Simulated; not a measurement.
# Sb3Pr2Pd2, a composed functional: a self-consistent calculation at fixed positions

Program: an electronic-structure code (development build), plane waves with its own PAW datasets. The cell is a crystal's, with a point defect. It was generated, and needn't be a real material.

## Input

Lengths are in Å, energies in eV and positions fractional. Keys for the starting density, mixing and convergence are left out.

```yaml
crystal:
  lattice:
    - [4.362153, 0.024722, 0.054589]
    - [0.024722, 4.410806, 0.019122]
    - [0.119746, 0.041946, 9.858579]
  atoms:
    - { symbol: Sb, position: [0.249617, 0.762347, 0.516484] }
    - { symbol: Sb, position: [0.222754, 0.245608, 0.644887] }
    - { symbol: Sb, position: [0.725329, 0.729104, 0.333088] }
    - { symbol: Pr, position: [0.239198, 0.288915, 0.251777] }
    - { symbol: Pr, position: [0.738514, 0.679633, 0.770284] }
    - { symbol: Pd, position: [0.728209, 0.273259, 0.011292] }
    - { symbol: Pd, position: [0.264536, 0.764492, 0.974161] }
kpoints:
  mp_grid: { grid: [4, 4, 2], shift: [0.5, 0.5, 0.0] }
magnetization:
  spin_polarized: false
scf:
  occupations: { method: fermi_dirac }
  lower_state_search: "off"
hamiltonian:
  pseudopotentials: { kind: paw }
  xc: { exchange: { pbe: 0.57, slater: 0.43 }, correlation: pbe }
basis:
  ecutwfc: 420
```

## Result

- Free energy: -46630.9542 eV per cell, -6661.5649 eV per atom (its zero depends on the PAW datasets)
- Energy extrapolated to zero smearing: -46630.4854 eV per cell
- Valence electrons: 107
- k-points at the start of the run: 16
- Spin: not polarised

Electrons near each atom are the smooth valence density's integral over a sphere (radii in Å: Sb 1.40, Pr 1.40, Pd 1.40). The spheres may overlap, only waves up to 11 Å⁻¹ are summed, and the values aren't ionic charges.

| Atom | Electrons |
|---|---|
| Sb 1 | 13.46 |
| Sb 2 | 13.38 |
| Sb 3 | 13.23 |
| Pr 4 | 10.39 |
| Pr 5 | 10.42 |
| Pd 6 | 17.01 |
| Pd 7 | 17.02 |

Long-wave Fourier components of the smooth valence density, as its integral over the cell times exp(-iG·r), in electrons:

| h k l | d, Å | Re | Im |
|---|---|---|---|
| 0 0 1 | 9.856 | 5.89 | 1.84 |
| 0 0 2 | 4.928 | 14.2 | 1.52 |
| 0 1 0 | 4.410 | -6.81 | 10.7 |
| 1 0 0 | 4.361 | -3.17 | -11.3 |
| 0 1 1 | 4.038 | -2.42 | -8.00 |
| 1 0 1 | 4.025 | 3.17 | 14.9 |
| 0 1 -1 | 4.013 | -0.61 | -8.97 |
| 1 0 -1 | 3.952 | -10.3 | 11.2 |
| 1 0 2 | 3.306 | -17.3 | -14.2 |
| 0 1 2 | 3.300 | -17.7 | 5.42 |
| 0 0 3 | 3.285 | 30.4 | 10.5 |
| 0 1 -2 | 3.273 | 27.0 | 8.53 |
| 1 0 -2 | 3.227 | 12.3 | -7.85 |
| 1 1 0 | 3.118 | 4.26 | -9.22 |

This state isn't known to be the ground state.
